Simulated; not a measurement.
# Sr2BiCeO6, PBE: a self-consistent calculation at fixed positions

Program: an electronic-structure code (development build), plane waves with its own PAW datasets. The cell is a known structure type with other elements put in, then strained and with its atoms displaced. It was generated, and needn't be a real material.

## Input

Lengths are in Å, energies in eV and positions fractional. Keys for the starting density, mixing and convergence are left out.

```yaml
crystal:
  lattice:
    - [0.010183, 4.162807, 4.160507]
    - [4.191431, -0.008108, 4.178797]
    - [4.180772, 4.170438, 0.002551]
  atoms:
    - { symbol: Sr, position: [0.261328, 0.245248, 0.247557] }
    - { symbol: Sr, position: [0.753651, 0.746535, 0.748429] }
    - { symbol: Bi, position: [0.999681, 0.003936, 0.996092] }
    - { symbol: Ce, position: [0.504237, 0.508043, 0.490918] }
    - { symbol: O, position: [0.761891, 0.247955, 0.237867] }
    - { symbol: O, position: [0.241194, 0.761983, 0.234632] }
    - { symbol: O, position: [0.245219, 0.760955, 0.749385] }
    - { symbol: O, position: [0.761458, 0.244138, 0.751605] }
    - { symbol: O, position: [0.233953, 0.244478, 0.760281] }
    - { symbol: O, position: [0.760029, 0.756885, 0.24572] }
kpoints:
  mp_grid: { grid: [4, 4, 4], shift: [0.0, 0.0, 0.5] }
magnetization:
  spin_polarized: false
scf:
  occupations: { method: fermi_dirac }
  lower_state_search: "off"
hamiltonian:
  pseudopotentials: { kind: paw }
  xc: pbe
basis:
  ecutwfc: 420
```

## Result

- Free energy: -29471.6405 eV per cell, -2947.1640 eV per atom (its zero depends on the PAW datasets)
- Energy extrapolated to zero smearing: -29471.5520 eV per cell
- Valence electrons: 83
- k-points at the start of the run: 32
- Spin: not polarised

Electrons near each atom are the smooth valence density's integral over a sphere (radii in Å: Sr 1.40, Bi 1.40, Ce 1.40, O 0.95). The spheres may overlap, only waves up to 11 Å⁻¹ are summed, and the values aren't ionic charges.

| Atom | Electrons |
|---|---|
| Sr 1 | 7.96 |
| Sr 2 | 7.96 |
| Bi 3 | 13.75 |
| Ce 4 | 9.99 |
| O 5 | 5.76 |
| O 6 | 5.77 |
| O 7 | 5.75 |
| O 8 | 5.76 |
| O 9 | 5.76 |
| O 10 | 5.77 |

Long-wave Fourier components of the smooth valence density, as its integral over the cell times exp(-iG·r), in electrons:

| h k l | d, Å | Re | Im |
|---|---|---|---|
| 0 1 0 | 4.833 | 4.69 | 0.09 |
| 1 1 1 | 4.821 | 5.14 | 0.17 |
| 0 0 1 | 4.817 | 4.66 | -0.13 |
| 1 0 0 | 4.805 | 4.98 | 0.23 |
| 0 1 1 | 4.181 | 15.4 | -0.56 |
| 1 0 1 | 4.171 | 15.5 | 0.75 |
| 1 1 0 | 4.168 | 15.4 | -1.49 |
| 1 2 1 | 2.959 | 12.4 | 0.06 |
| 0 1 -1 | 2.954 | 12.3 | -0.93 |
| 1 -1 0 | 2.953 | 12.3 | -0.28 |
| 1 1 2 | 2.953 | 12.3 | -0.60 |
| 1 0 -1 | 2.945 | 12.3 | -1.33 |
| 2 1 1 | 2.943 | 12.3 | -1.16 |
| 0 2 1 | 2.524 | 2.86 | 0.00 |

This state isn't known to be the ground state.
